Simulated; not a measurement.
# C4O4, PBEsol: a self-consistent calculation at fixed positions

Program: an electronic-structure code (development build), plane waves with its own PAW datasets. The cell is strained, with displaced atoms. It was generated, and needn't be a real material.

## Input

Lengths are in Å, energies in eV and positions fractional. Keys for the starting density, mixing and convergence are left out.

```yaml
crystal:
  lattice:
    - [5.49119991, 0.01703702, -0.0050975]
    - [0.01703702, 5.55467275, 0.00667404]
    - [-0.0050975, 0.00667404, 5.5715952]
  atoms:
    - { symbol: C, position: [0.96069656, 0.95830841, 0.9566192] }
    - { symbol: C, position: [0.54301007, 0.03942173, 0.46005946] }
    - { symbol: C, position: [0.45812066, 0.54168485, 0.04207353] }
    - { symbol: C, position: [0.04555458, 0.4596848, 0.54053364] }
    - { symbol: O, position: [0.06524984, 0.06898523, 0.06947508] }
    - { symbol: O, position: [0.43577008, 0.93391972, 0.565958] }
    - { symbol: O, position: [0.56486266, 0.43013778, 0.93379537] }
    - { symbol: O, position: [0.93289421, 0.56592101, 0.43304304] }
kpoints:
  mp_grid: { grid: [4, 3, 3], shift: [0.0, 0.5, 0.5] }
magnetization:
  spin_polarized: false
scf:
  occupations: { method: fermi_dirac }
  lower_state_search: "off"
hamiltonian:
  pseudopotentials: { kind: paw }
  xc: pbesol
basis:
  ecutwfc: 420
```

## Result

- Free energy: -3219.1794 eV per cell, -402.3974 eV per atom (its zero depends on the PAW datasets)
- Energy extrapolated to zero smearing: -3219.1794 eV per cell
- Valence electrons: 40
- k-points at the start of the run: 19
- Spin: not polarised

Electrons near each atom are the smooth valence density's integral over a sphere (radii in Å: C 1.06, O 0.95). The spheres may overlap, only waves up to 11 Å⁻¹ are summed, and the values aren't ionic charges.

| Atom | Electrons |
|---|---|
| C 1 | 5.20 |
| C 2 | 5.40 |
| C 3 | 5.26 |
| C 4 | 5.28 |
| O 5 | 6.15 |
| O 6 | 6.22 |
| O 7 | 6.17 |
| O 8 | 6.18 |

Long-wave Fourier components of the smooth valence density, as its integral over the cell times exp(-iG·r), in electrons:

| h k l | d, Å | Re | Im |
|---|---|---|---|
| 0 0 1 | 5.572 | -0.08 | -0.10 |
| 0 1 0 | 5.555 | 0.02 | -0.14 |
| 1 0 0 | 5.491 | -0.05 | -0.02 |
| 0 1 1 | 3.938 | -0.08 | -4.51 |
| 0 1 -1 | 3.929 | -0.04 | -4.57 |
| 1 1 0 | 3.917 | -0.08 | -4.17 |
| 1 0 -1 | 3.915 | 0.02 | 4.40 |
| 1 0 1 | 3.907 | 0.03 | -4.54 |
| 1 -1 0 | 3.893 | -0.03 | -4.17 |
| 1 1 1 | 3.205 | 21.9 | 0.88 |
| 1 1 -1 | 3.204 | 22.3 | -0.87 |
| 1 -1 -1 | 3.196 | 21.9 | 0.85 |
| 1 -1 1 | 3.187 | 22.0 | -1.06 |
| 0 0 2 | 2.786 | 17.7 | -0.06 |

This state isn't known to be the ground state.
